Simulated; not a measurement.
# U2O4, PBE +U: a self-consistent calculation at fixed positions

Program: an electronic-structure code (development build), plane waves with its own PAW datasets. The cell is a known structure type with other elements put in, at an estimated volume. It was generated, and needn't be a real material.

## Input

Lengths are in Å, energies in eV and positions fractional. Keys for the starting density, mixing and convergence are left out.

```yaml
crystal:
  lattice:
    - [2.75811766, 2.75811766, 0.0]
    - [-2.75811766, 2.75811766, 0.0]
    - [0.0, 0.0, 5.51623532]
  atoms:
    - { symbol: U, position: [0.0, 0.0, 0.0], spin: 2.0 }
    - { symbol: U, position: [0.5, 0.5, 0.5], spin: 2.0 }
    - { symbol: O, position: [0.5, 0.0, 0.25] }
    - { symbol: O, position: [0.0, 0.5, 0.75] }
    - { symbol: O, position: [0.5, 0.0, 0.75] }
    - { symbol: O, position: [0.0, 0.5, 0.25] }
kpoints:
  mp_grid: { grid: [5, 5, 3], shift: [0.0, 0.0, 0.0] }
magnetization:
  spin_polarized: true
scf:
  occupations: { method: gaussian, width: 0.0301 }
hamiltonian:
  pseudopotentials: { kind: paw }
  xc: pbe
  hubbard:
    projectors: all-electron-ortho-atomic
    sites: [{ species: U, l: f, u_eff: 3.04 }]
basis:
  ecutwfc: 420
```

## Result

- Free energy: -30457.5783 eV per cell, -5076.2631 eV per atom (its zero depends on the PAW datasets)
- Energy extrapolated to zero smearing: -30457.5783 eV per cell
- Valence electrons: 52
- k-points at the start of the run: 38 (the crystal's symmetry wasn't imposed)
- Spin: collinear
- Total spin moment of the cell: about 4.0 μB

Electrons near each atom are the smooth valence density's integral over a sphere (radii in Å: U 1.40, O 0.95). The spheres may overlap, only waves up to 11 Å⁻¹ are summed, and the values aren't ionic charges. The spin moments are the program's own, from other spheres that don't overlap.

| Atom | Electrons | Spin moment, μB |
|---|---|---|
| U 1 | 10.85 | 1.75 |
| U 2 | 10.85 | 1.75 |
| O 3 | 5.74 | -0.01 |
| O 4 | 5.74 | -0.01 |
| O 5 | 5.74 | -0.01 |
| O 6 | 5.74 | -0.01 |

Long-wave Fourier components of the smooth valence density, as the integral over the cell of the density times exp(-iG·r), in electrons:

| h k l | d, Å | Re | Im |
|---|---|---|---|
| 0 1 1 | 3.185 | 12.1 | 0.00 |
| 0 1 -1 | 3.185 | 12.1 | 0.00 |
| 1 0 1 | 3.185 | 12.1 | 0.00 |
| 1 0 -1 | 3.185 | 12.1 | 0.00 |
| 0 0 2 | 2.758 | -7.73 | 0.00 |
| 1 1 0 | 2.758 | -7.75 | 0.00 |
| 1 -1 0 | 2.758 | -7.75 | 0.00 |
| 1 1 -1 | 2.467 | 0.03 | 0.00 |
| 1 -1 1 | 2.467 | -0.03 | 0.00 |
| 1 0 2 | 2.252 | -0.05 | 0.00 |
| 1 0 -2 | 2.252 | 0.05 | 0.00 |
| 0 2 0 | 1.950 | 15.4 | 0.00 |
| 2 0 0 | 1.950 | 15.5 | 0.00 |
| 1 1 2 | 1.950 | 15.5 | 0.00 |

This state isn't known to be the ground state. An open f shell has many self-consistent states, and a run often ends in a higher one.
